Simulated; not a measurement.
# FeF5Rb2Na, r2SCAN: a self-consistent calculation at fixed positions

Program: an electronic-structure code (development build), plane waves with its own PAW datasets. The cell is a crystal's, with a point defect. It was generated, and needn't be a real material.

## Input

Lengths are in Å, energies in eV and positions fractional. Keys for the starting density, mixing and convergence are left out.

```yaml
crystal:
  lattice:
    - [0.11619, 4.103992, 4.251622]
    - [4.316643, -0.058374, 4.426186]
    - [4.24685, 4.208762, 0.01142]
  atoms:
    - { symbol: Fe, position: [0.993481, 0.987931, 0.011458] }
    - { symbol: F, position: [0.7712, 0.235006, 0.230058] }
    - { symbol: F, position: [0.226895, 0.768317, 0.772609] }
    - { symbol: F, position: [0.764168, 0.226408, 0.794507] }
    - { symbol: F, position: [0.230148, 0.235494, 0.769144] }
    - { symbol: F, position: [0.772159, 0.767031, 0.229781] }
    - { symbol: Rb, position: [0.246686, 0.258771, 0.239545] }
    - { symbol: Rb, position: [0.741397, 0.758778, 0.742088] }
    - { symbol: Na, position: [0.498589, 0.502771, 0.496413] }
kpoints:
  mp_grid: { grid: [4, 4, 4], shift: [0.5, 0.0, 0.0] }
magnetization:
  spin_polarized: false
scf:
  occupations: { method: cold, width: 0.0186 }
  lower_state_search: "off"
hamiltonian:
  pseudopotentials: { kind: paw }
  xc: r2scan
total_charge: -1
basis:
  ecutwfc: 500
```

## Result

- Free energy: -16580.1146 eV per cell, -1842.2350 eV per atom (its zero depends on the PAW datasets)
- Energy extrapolated to zero smearing: -16580.1146 eV per cell
- Valence electrons: 79
- k-points at the start of the run: 32
- Spin: not polarised

Electrons near each atom are the smooth valence density's integral over a sphere (radii in Å: Fe 1.40, F 0.96, Rb 1.40, Na 1.40). The spheres may overlap, only waves up to 11 Å⁻¹ are summed, and the values aren't ionic charges.

| Atom | Electrons |
|---|---|
| Fe 1 | 16.23 |
| F 2 | 6.75 |
| F 3 | 6.76 |
| F 4 | 6.78 |
| F 5 | 6.73 |
| F 6 | 6.76 |
| Rb 7 | 7.50 |
| Rb 8 | 7.49 |
| Na 9 | 8.39 |

Long-wave Fourier components of the smooth valence density, as its integral over the cell times exp(-iG·r), in electrons:

| h k l | d, Å | Re | Im |
|---|---|---|---|
| 0 1 0 | 5.016 | 9.73 | -5.26 |
| 1 1 1 | 4.927 | 10.3 | 6.71 |
| 0 0 1 | 4.912 | 11.3 | 5.03 |
| 1 0 0 | 4.752 | 9.88 | 6.82 |
| 1 1 0 | 4.328 | 15.7 | 2.20 |
| 0 1 1 | 4.221 | 15.7 | -0.60 |
| 1 0 1 | 4.183 | 28.3 | 0.81 |
| 1 2 1 | 3.090 | 10.5 | 1.31 |
| 0 1 -1 | 3.067 | 21.7 | -1.66 |
| 1 1 2 | 2.989 | 21.6 | 3.46 |
| 1 0 -1 | 2.958 | 10.2 | 2.03 |
| 1 -1 0 | 2.953 | 21.0 | 1.57 |
| 2 1 1 | 2.951 | 21.0 | 3.48 |
| 1 2 0 | 2.654 | 2.75 | -2.73 |

This state isn't known to be the ground state.
